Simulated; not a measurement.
# Ge4I4Ti2, r2SCAN: a self-consistent calculation at fixed positions

Program: an electronic-structure code (development build), plane waves with its own PAW datasets. The cell is a known structure type with other elements put in, at an estimated volume. It was generated, and needn't be a real material.

## Input

Lengths are in Å, energies in eV and positions fractional. Keys for the starting density, mixing and convergence are left out.

```yaml
crystal:
  lattice:
    - [6.11775019, 3.77655194, 0.0]
    - [6.11775019, -3.77655194, 0.0]
    - [0.0, 0.0, -6.7080018]
  atoms:
    - { symbol: Ge, position: [0.318, 0.024, 0.646] }
    - { symbol: Ge, position: [0.682, 0.976, 0.146] }
    - { symbol: Ge, position: [0.976, 0.682, 0.646] }
    - { symbol: Ge, position: [0.024, 0.318, 0.146] }
    - { symbol: I, position: [0.337, 0.057, 0.301] }
    - { symbol: I, position: [0.663, 0.943, 0.801] }
    - { symbol: I, position: [0.943, 0.663, 0.301] }
    - { symbol: I, position: [0.057, 0.337, 0.801] }
    - { symbol: Ti, position: [0.264, 0.736, 0.77] }
    - { symbol: Ti, position: [0.736, 0.264, 0.27] }
kpoints:
  mp_grid: { grid: [3, 3, 3], shift: [0.0, 0.0, 0.5] }
magnetization:
  spin_polarized: false
scf:
  occupations: { method: fermi_dirac, width: 0.1477 }
  lower_state_search: "off"
hamiltonian:
  pseudopotentials: { kind: paw }
  xc: r2scan
basis:
  ecutwfc: 500
```

## Result

- Free energy: -52312.6023 eV per cell, -5231.2602 eV per atom (its zero depends on the PAW datasets)
- Energy extrapolated to zero smearing: -52312.1857 eV per cell
- Valence electrons: 148
- k-points at the start of the run: 8
- Spin: not polarised

Electrons near each atom are the smooth valence density's integral over a sphere (radii in Å: Ge 1.40, I 1.40, Ti 1.40). The spheres may overlap, only waves up to 11 Å⁻¹ are summed, and the values aren't ionic charges.

| Atom | Electrons |
|---|---|
| Ge 1 | 13.56 |
| Ge 2 | 13.56 |
| Ge 3 | 13.56 |
| Ge 4 | 13.56 |
| I 5 | 15.37 |
| I 6 | 15.37 |
| I 7 | 15.37 |
| I 8 | 15.37 |
| Ti 9 | 10.71 |
| Ti 10 | 10.71 |

Long-wave Fourier components of the smooth valence density, as its integral over the cell times exp(-iG·r), in electrons:

| h k l | d, Å | Re | Im |
|---|---|---|---|
| 0 1 0 | 6.427 | 25.2 | 0.00 |
| 1 0 0 | 6.427 | 25.2 | 0.00 |
| 1 1 0 | 6.118 | -52.7 | 0.00 |
| 0 1 1 | 4.641 | -20.1 | -13.0 |
| 0 1 -1 | 4.641 | 20.1 | -13.0 |
| 1 0 1 | 4.641 | 20.1 | 13.0 |
| 1 0 -1 | 4.641 | -20.1 | 13.0 |
| 1 -1 0 | 3.777 | -37.6 | 0.00 |
| 2 1 0 | 3.589 | -51.4 | 0.00 |
| 1 2 0 | 3.589 | -51.4 | 0.00 |
| 0 0 2 | 3.354 | -61.5 | -9.90 |
| 1 -1 1 | 3.291 | -11.6 | 37.6 |
| 1 -1 -1 | 3.291 | 11.6 | 37.6 |
| 0 2 0 | 3.214 | -2.85 | 0.00 |

This state isn't known to be the ground state.
